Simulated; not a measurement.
# Sb2Se4Hg, r2SCAN: a self-consistent calculation at fixed positions

Program: an electronic-structure code (development build), plane waves with its own PAW datasets. The cell is a known structure type with other elements put in, at an estimated volume. It was generated, and needn't be a real material.

## Input

Lengths are in Å, energies in eV and positions fractional. Keys for the starting density, mixing and convergence are left out.

```yaml
crystal:
  lattice:
    - [0.0, 5.88858, 0.0]
    - [5.88858, 0.0, 0.0]
    - [2.94429, 2.94429, -5.553709]
  atoms:
    - { symbol: Sb, position: [0.75, 0.25, 0.5] }
    - { symbol: Se, position: [0.375, 0.375, 0.75] }
    - { symbol: Se, position: [0.625, 0.125, 0.25] }
    - { symbol: Se, position: [0.875, 0.875, 0.75] }
    - { symbol: Se, position: [0.125, 0.625, 0.25] }
    - { symbol: Sb, position: [0.5, 0.5, 0.0] }
    - { symbol: Hg, position: [0.0, 0.0, 0.0] }
kpoints:
  mp_grid: { grid: [4, 4, 3], shift: [0.0, 0.0, 0.0] }
magnetization:
  spin_polarized: false
scf:
  occupations: { method: gaussian, width: 0.1003 }
  lower_state_search: "off"
hamiltonian:
  pseudopotentials: { kind: paw }
  xc: r2scan
basis:
  ecutwfc: 500
```

## Result

- Free energy: -48735.5434 eV per cell, -6962.2205 eV per atom (its zero depends on the PAW datasets)
- Energy extrapolated to zero smearing: -48735.5383 eV per cell
- Valence electrons: 114
- k-points at the start of the run: 26
- Spin: not polarised

Electrons near each atom are the smooth valence density's integral over a sphere (radii in Å: Sb 1.40, Se 1.40, Hg 1.40). The spheres may overlap, only waves up to 11 Å⁻¹ are summed, and the values aren't ionic charges.

| Atom | Electrons |
|---|---|
| Sb 1 | 13.29 |
| Se 2 | 15.26 |
| Se 3 | 15.26 |
| Se 4 | 15.26 |
| Se 5 | 15.26 |
| Sb 6 | 13.28 |
| Hg 7 | 18.84 |

Long-wave Fourier components of the smooth valence density, as its integral over the cell times exp(-iG·r), in electrons:

| h k l | d, Å | Re | Im |
|---|---|---|---|
| 0 0 1 | 5.554 | 17.1 | 0.00 |
| 0 1 0 | 5.203 | 4.71 | -12.0 |
| 0 1 1 | 5.203 | 4.70 | 12.0 |
| 1 0 0 | 5.203 | 4.71 | 12.0 |
| 1 0 1 | 5.203 | 4.71 | -12.0 |
| 1 1 1 | 4.164 | 15.2 | 0.00 |
| 1 -1 0 | 4.164 | 15.2 | 0.00 |
| 1 1 0 | 3.332 | 32.6 | 46.5 |
| 1 1 2 | 3.332 | 32.6 | -46.5 |
| 1 -1 1 | 3.332 | 32.6 | 46.5 |
| 1 -1 -1 | 3.332 | 32.6 | -46.5 |
| 0 1 2 | 3.134 | 3.79 | -9.03 |
| 0 1 -1 | 3.134 | 3.79 | 9.02 |
| 1 0 2 | 3.134 | 3.79 | 9.03 |

This state isn't known to be the ground state.
